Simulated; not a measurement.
# Mo2O2N2, a composed functional: a self-consistent calculation at fixed positions

Program: an electronic-structure code (development build), plane waves with its own PAW datasets. The cell is a known structure type with other elements put in, at an estimated volume. It was generated, and needn't be a real material.

## Input

Lengths are in Å, energies in eV and positions fractional. Keys for the starting density, mixing and convergence are left out.

```yaml
crystal:
  lattice:
    - [2.834567, 0.0, 0.0]
    - [0.0, 2.834567, 0.0]
    - [0.0, 0.0, 7.17612]
  atoms:
    - { symbol: Mo, position: [0.0, 0.5, 0.9] }
    - { symbol: Mo, position: [0.5, 0.0, 0.1] }
    - { symbol: O, position: [0.0, 0.5, 0.335] }
    - { symbol: O, position: [0.5, 0.0, 0.665] }
    - { symbol: "N", position: [0.0, 0.5, 0.617] }
    - { symbol: "N", position: [0.5, 0.0, 0.383] }
kpoints:
  mp_grid: { grid: [4, 4, 2], shift: [0, 0, 0] }
magnetization:
  spin_polarized: false
scf:
  occupations: { method: gaussian, width: 0.2873 }
hamiltonian:
  pseudopotentials: { kind: paw }
  xc:
    exchange: pbe
    correlation: pbe
    exx: { coeff: 0.125, omega: 0.286 }
basis:
  ecutwfc: 420
```

## Result

The hybrid ran on the mesh above. Its free energy and density were then corrected to a 6×6×3 mesh, by adding the change that a PBE run showed between the two meshes.

- Free energy: -11798.6909 eV per cell, -1966.4485 eV per atom (its zero depends on the PAW datasets)
- Valence electrons: 50
- k-points at the start of the run: 12
- Spin: not polarised

Electrons near each atom are the smooth valence density's integral over a sphere (radii in Å: Mo 1.40, O 0.95, N 1.02). The spheres may overlap, only waves up to 11 Å⁻¹ are summed, and the values aren't ionic charges.

| Atom | Electrons |
|---|---|
| Mo 1 | 13.44 |
| Mo 2 | 13.44 |
| O 3 | 5.38 |
| O 4 | 5.38 |
| N 5 | 4.42 |
| N 6 | 4.42 |

Long-wave Fourier components of the smooth valence density, as its integral over the cell times exp(-iG·r), in electrons:

| h k l | d, Å | Re | Im |
|---|---|---|---|
| 0 0 1 | 7.176 | 7.53 | 0.00 |
| 0 0 2 | 3.588 | 2.07 | 0.00 |
| 0 1 1 | 2.636 | 0.00 | -4.90 |
| 0 1 -1 | 2.636 | 0.00 | 4.90 |
| 1 0 1 | 2.636 | 0.00 | 4.90 |
| 1 0 -1 | 2.636 | 0.00 | -4.90 |
| 0 0 3 | 2.392 | 6.81 | 0.00 |
| 0 1 2 | 2.224 | 0.00 | -11.2 |
| 0 1 -2 | 2.224 | 0.00 | 11.2 |
| 1 0 2 | 2.224 | 0.00 | 11.2 |
| 1 0 -2 | 2.224 | 0.00 | -11.2 |
| 1 1 0 | 2.004 | -18.7 | 0.00 |
| 1 -1 0 | 2.004 | -18.7 | 0.00 |
| 1 1 1 | 1.931 | -1.00 | 0.00 |

This state isn't known to be the ground state.
